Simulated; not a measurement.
# CdCe, r2SCAN +U: a self-consistent calculation at fixed positions

Program: an electronic-structure code (development build), plane waves with its own PAW datasets. The cell is a known structure type with other elements put in, then strained and with its atoms displaced. It was generated, and needn't be a real material.

## Input

Lengths are in Å, energies in eV and positions fractional. Keys for the starting density, mixing and convergence are left out.

```yaml
crystal:
  lattice:
    - [3.957088, 0.024278, 0.026297]
    - [0.024278, 3.906268, -0.020452]
    - [0.026297, -0.020452, 3.898713]
  atoms:
    - { symbol: Cd, position: [0.988354, 0.02094, 0.011749] }
    - { symbol: Ce, position: [0.500714, 0.501179, 0.529933] }
kpoints:
  mp_grid: { grid: [5, 5, 5], shift: [0.5, 0.5, 0.5] }
magnetization:
  spin_polarized: false
scf:
  occupations: { method: fermi_dirac }
hamiltonian:
  pseudopotentials: { kind: paw }
  xc: r2scan
  hubbard:
    projectors: all-electron-ortho-atomic
    sites: [{ species: Cd, l: d, u_eff: 7.49 }]
basis:
  ecutwfc: 500
```

## Result

- Free energy: -14857.9149 eV per cell, -7428.9575 eV per atom (its zero depends on the PAW datasets)
- Energy extrapolated to zero smearing: -14857.7938 eV per cell
- Valence electrons: 32
- k-points at the start of the run: 63
- Spin: not polarised

Electrons near each atom are the smooth valence density's integral over a sphere (radii in Å: Cd 1.40, Ce 1.40). The spheres may overlap, only waves up to 11 Å⁻¹ are summed, and the values aren't ionic charges.

| Atom | Electrons |
|---|---|
| Cd 1 | 18.81 |
| Ce 2 | 9.24 |

Eigenvalues of the Hubbard occupation matrices (for one spin):

- Cd 1 4d: 0.99 0.99 0.99 1.00 1.00

Long-wave Fourier components of the smooth valence density, as its integral over the cell times exp(-iG·r), in electrons:

| h k l | d, Å | Re | Im |
|---|---|---|---|
| 1 0 0 | 3.957 | 9.15 | 1.19 |
| 0 1 0 | 3.906 | 9.06 | -2.02 |
| 0 0 1 | 3.898 | 9.27 | 0.06 |
| 1 1 0 | 2.797 | 16.7 | -0.79 |
| 1 0 1 | 2.796 | 16.7 | -0.76 |
| 0 1 -1 | 2.774 | 16.5 | -0.04 |
| 1 -1 0 | 2.763 | 16.3 | 2.59 |
| 1 0 -1 | 2.758 | 16.3 | 2.56 |
| 0 1 1 | 2.745 | 16.1 | -3.32 |
| 1 1 1 | 2.275 | 8.02 | -0.89 |
| 1 -1 1 | 2.272 | 8.01 | 1.85 |
| 1 1 -1 | 2.271 | 8.10 | -0.28 |
| 1 -1 -1 | 2.236 | 7.65 | 2.41 |
| 2 0 0 | 1.978 | 10.5 | 1.31 |

This state isn't known to be the ground state.
